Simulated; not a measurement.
# Cs2InCl6, PBE: a self-consistent calculation at fixed positions

Program: an electronic-structure code (development build), plane waves with its own PAW datasets. The cell is a known structure type with other elements put in, then strained and with its atoms displaced. It was generated, and needn't be a real material.

## Input

Lengths are in Å, energies in eV and positions fractional. Keys for the starting density, mixing and convergence are left out.

```yaml
crystal:
  lattice:
    - [-0.062344, 5.023286, 5.102547]
    - [5.290393, -0.023323, 5.063525]
    - [5.422629, 5.116501, -0.155559]
  atoms:
    - { symbol: Cs, position: [0.26287, 0.248071, 0.254901] }
    - { symbol: Cs, position: [0.765535, 0.75424, 0.749516] }
    - { symbol: In, position: [0.992561, 0.994046, 0.993137] }
    - { symbol: Cl, position: [0.776507, 0.216461, 0.237955] }
    - { symbol: Cl, position: [0.258752, 0.770446, 0.218255] }
    - { symbol: Cl, position: [0.220739, 0.779795, 0.784497] }
    - { symbol: Cl, position: [0.773252, 0.21757, 0.760246] }
    - { symbol: Cl, position: [0.224374, 0.227465, 0.782842] }
    - { symbol: Cl, position: [0.761564, 0.79359, 0.214677] }
kpoints:
  mp_grid: { grid: [3, 3, 3], shift: [0.0, 0.0, 0.0] }
magnetization:
  spin_polarized: false
scf:
  occupations: { method: fermi_dirac, width: 0.0486 }
  lower_state_search: "off"
hamiltonian:
  pseudopotentials: { kind: paw }
  xc: pbe
basis:
  ecutwfc: 420
```

## Result

- Free energy: -23427.3716 eV per cell, -2603.0413 eV per atom (its zero depends on the PAW datasets)
- Energy extrapolated to zero smearing: -23427.3235 eV per cell
- Valence electrons: 73
- k-points at the start of the run: 14
- Spin: not polarised

Electrons near each atom are the smooth valence density's integral over a sphere (radii in Å: Cs 1.40, In 1.40, Cl 1.28). The spheres may overlap, only waves up to 11 Å⁻¹ are summed, and the values aren't ionic charges.

| Atom | Electrons |
|---|---|
| Cs 1 | 6.68 |
| Cs 2 | 6.69 |
| In 3 | 11.92 |
| Cl 4 | 6.18 |
| Cl 5 | 6.16 |
| Cl 6 | 6.29 |
| Cl 7 | 6.26 |
| Cl 8 | 6.20 |
| Cl 9 | 6.30 |

Long-wave Fourier components of the smooth valence density, as its integral over the cell times exp(-iG·r), in electrons:

| h k l | d, Å | Re | Im |
|---|---|---|---|
| 0 0 1 | 6.156 | 16.6 | 0.48 |
| 1 0 0 | 6.008 | 15.0 | 0.53 |
| 0 1 0 | 5.958 | 17.9 | 0.33 |
| 1 1 1 | 5.917 | 14.0 | 1.26 |
| 0 1 1 | 5.385 | 10.3 | 2.28 |
| 1 1 0 | 5.157 | 10.2 | 1.78 |
| 1 0 1 | 5.080 | 9.81 | 2.38 |
| 1 0 -1 | 3.795 | 9.25 | -3.16 |
| 1 1 2 | 3.719 | 8.63 | 0.78 |
| 1 -1 0 | 3.672 | 8.91 | 1.60 |
| 0 1 -1 | 3.660 | 9.33 | 1.59 |
| 1 2 1 | 3.658 | 8.88 | 1.83 |
| 2 1 1 | 3.579 | 7.93 | 0.12 |
| 0 1 2 | 3.269 | 6.82 | 1.52 |

This state isn't known to be the ground state.
